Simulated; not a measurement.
# BaSmCeNiO5, a composed functional: a self-consistent calculation at fixed positions

Program: an electronic-structure code (development build), plane waves with its own PAW datasets. The cell is a crystal's, with a point defect. It was generated, and needn't be a real material.

## Input

Lengths are in Å, energies in eV and positions fractional. Keys for the starting density, mixing and convergence are left out.

```yaml
crystal:
  lattice:
    - [0.015662, 5.766053, -0.072906]
    - [3.714921, 0.010147, -0.063741]
    - [1.962087, 2.959828, -5.978994]
  atoms:
    - { symbol: Ba, position: [0.013147, 0.00131, 0.997558] }
    - { symbol: Sm, position: [0.695823, 0.217053, 0.59613] }
    - { symbol: Ce, position: [0.284691, 0.793116, 0.41485] }
    - { symbol: Ni, position: [0.498184, 0.472867, 0.995702] }
    - { symbol: O, position: [0.136183, 0.335331, 0.292015] }
    - { symbol: O, position: [0.617199, 0.355593, 0.286019] }
    - { symbol: O, position: [0.886624, 0.673584, 0.711633] }
    - { symbol: O, position: [0.405508, 0.652907, 0.695317] }
    - { symbol: O, position: [0.490316, 0.987747, 0.013412] }
kpoints:
  mp_grid: { grid: [4, 5, 3], shift: [0.0, 0.5, 0.0] }
magnetization:
  spin_polarized: false
scf:
  occupations: { method: fermi_dirac, width: 0.1274 }
  lower_state_search: "off"
hamiltonian:
  pseudopotentials: { kind: paw }
  xc:
    exchange: { pbe: { weight: 1.0, kappa: 0.988, mu: 0.1904 } }
    correlation: pbesol
total_charge: -2
basis:
  ecutwfc: 420
```

## Result

- Free energy: -29366.7090 eV per cell, -3262.9677 eV per atom (its zero depends on the PAW datasets)
- Energy extrapolated to zero smearing: -29366.0720 eV per cell
- Valence electrons: 88
- k-points at the start of the run: 31
- Spin: not polarised

Electrons near each atom are the smooth valence density's integral over a sphere (radii in Å: Ba 1.40, Sm 1.40, Ce 1.40, Ni 1.38, O 0.95). The spheres may overlap, only waves up to 11 Å⁻¹ are summed, and the values aren't ionic charges.

| Atom | Electrons |
|---|---|
| Ba 1 | 7.55 |
| Sm 2 | 14.09 |
| Ce 3 | 9.78 |
| Ni 4 | 18.45 |
| O 5 | 5.73 |
| O 6 | 5.68 |
| O 7 | 5.72 |
| O 8 | 5.73 |
| O 9 | 5.84 |

Long-wave Fourier components of the smooth valence density, as its integral over the cell times exp(-iG·r), in electrons:

| h k l | d, Å | Re | Im |
|---|---|---|---|
| 0 0 1 | 5.907 | 4.67 | 2.81 |
| 1 0 1 | 5.232 | -21.5 | -4.41 |
| 1 0 0 | 5.131 | -22.0 | 2.65 |
| 0 1 1 | 3.577 | -12.6 | 0.80 |
| 0 1 0 | 3.509 | -12.1 | -6.03 |
| 1 0 2 | 3.290 | -3.08 | 2.35 |
| 1 0 -1 | 3.215 | -2.53 | -2.35 |
| 1 1 1 | 3.129 | -1.87 | 2.67 |
| 1 -1 0 | 3.115 | 1.03 | -4.00 |
| 0 0 2 | 2.953 | 11.2 | -4.71 |
| 2 0 1 | 2.882 | 16.4 | 3.50 |
| 1 1 2 | 2.813 | 21.6 | -0.88 |
| 1 -1 -1 | 2.772 | 20.8 | -0.01 |
| 0 1 2 | 2.748 | -0.09 | -4.44 |

This state isn't known to be the ground state.
